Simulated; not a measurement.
# CuAg2Cl4, a composed functional: a self-consistent calculation at fixed positions

Program: an electronic-structure code (development build), plane waves with its own PAW datasets. The cell is a known structure type with other elements put in, at an estimated volume. It was generated, and needn't be a real material.

## Input

Lengths are in Å, energies in eV and positions fractional. Keys for the starting density, mixing and convergence are left out.

```yaml
crystal:
  lattice:
    - [5.562784, 0.0, 0.0]
    - [0.0, 5.562784, 0.0]
    - [0.0, 0.0, 5.562784]
  atoms:
    - { symbol: Cu, position: [0.0, 0.0, 0.0] }
    - { symbol: Ag, position: [0.0, 0.5, 0.5] }
    - { symbol: Ag, position: [0.5, 0.0, 0.5] }
    - { symbol: Cl, position: [0.27, 0.27, 0.225] }
    - { symbol: Cl, position: [0.27, 0.73, 0.775] }
    - { symbol: Cl, position: [0.73, 0.73, 0.225] }
    - { symbol: Cl, position: [0.73, 0.27, 0.775] }
kpoints:
  mp_grid: { grid: [2, 2, 2], shift: [0, 0, 0] }
magnetization:
  spin_polarized: false
scf:
  occupations: { method: fermi_dirac }
hamiltonian:
  pseudopotentials: { kind: paw }
  xc:
    exchange: pbe
    correlation: pbe
    exx: [{ coeff: 0.292, omega: 0.498 }, { coeff: 0.045 }]
basis:
  ecutwfc: 420
```

## Result

The hybrid ran on the mesh above. Its free energy and density were then corrected to a 3×3×3 mesh, by adding the change that a PBE run showed between the two meshes.

- Free energy: -26136.0828 eV per cell, -3733.7261 eV per atom (its zero depends on the PAW datasets)
- Valence electrons: 85
- k-points at the start of the run: 6
- Spin: not polarised

Electrons near each atom are the smooth valence density's integral over a sphere (radii in Å: Cu 1.40, Ag 1.40, Cl 1.28). The spheres may overlap, only waves up to 11 Å⁻¹ are summed, and the values aren't ionic charges.

| Atom | Electrons |
|---|---|
| Cu 1 | 18.16 |
| Ag 2 | 18.00 |
| Ag 3 | 18.00 |
| Cl 4 | 6.23 |
| Cl 5 | 6.23 |
| Cl 6 | 6.23 |
| Cl 7 | 6.23 |

Long-wave Fourier components of the smooth valence density, as its integral over the cell times exp(-iG·r), in electrons:

| h k l | d, Å | Re | Im |
|---|---|---|---|
| 0 0 1 | 5.563 | -12.3 | 0.00 |
| 0 1 0 | 5.563 | 14.4 | 0.00 |
| 1 0 0 | 5.563 | 14.4 | 0.00 |
| 0 1 1 | 3.933 | 15.6 | 0.00 |
| 0 1 -1 | 3.933 | 15.6 | 0.00 |
| 1 0 1 | 3.933 | 15.6 | 0.00 |
| 1 0 -1 | 3.933 | 15.6 | 0.00 |
| 1 1 0 | 3.933 | -13.2 | 0.00 |
| 1 -1 0 | 3.933 | -13.2 | 0.00 |
| 1 1 1 | 3.212 | 41.5 | 14.9 |
| 1 1 -1 | 3.212 | 41.5 | -14.9 |
| 1 -1 1 | 3.212 | 41.5 | -14.9 |
| 1 -1 -1 | 3.212 | 41.5 | 14.9 |
| 0 0 2 | 2.781 | 26.3 | 0.00 |

This state isn't known to be the ground state.
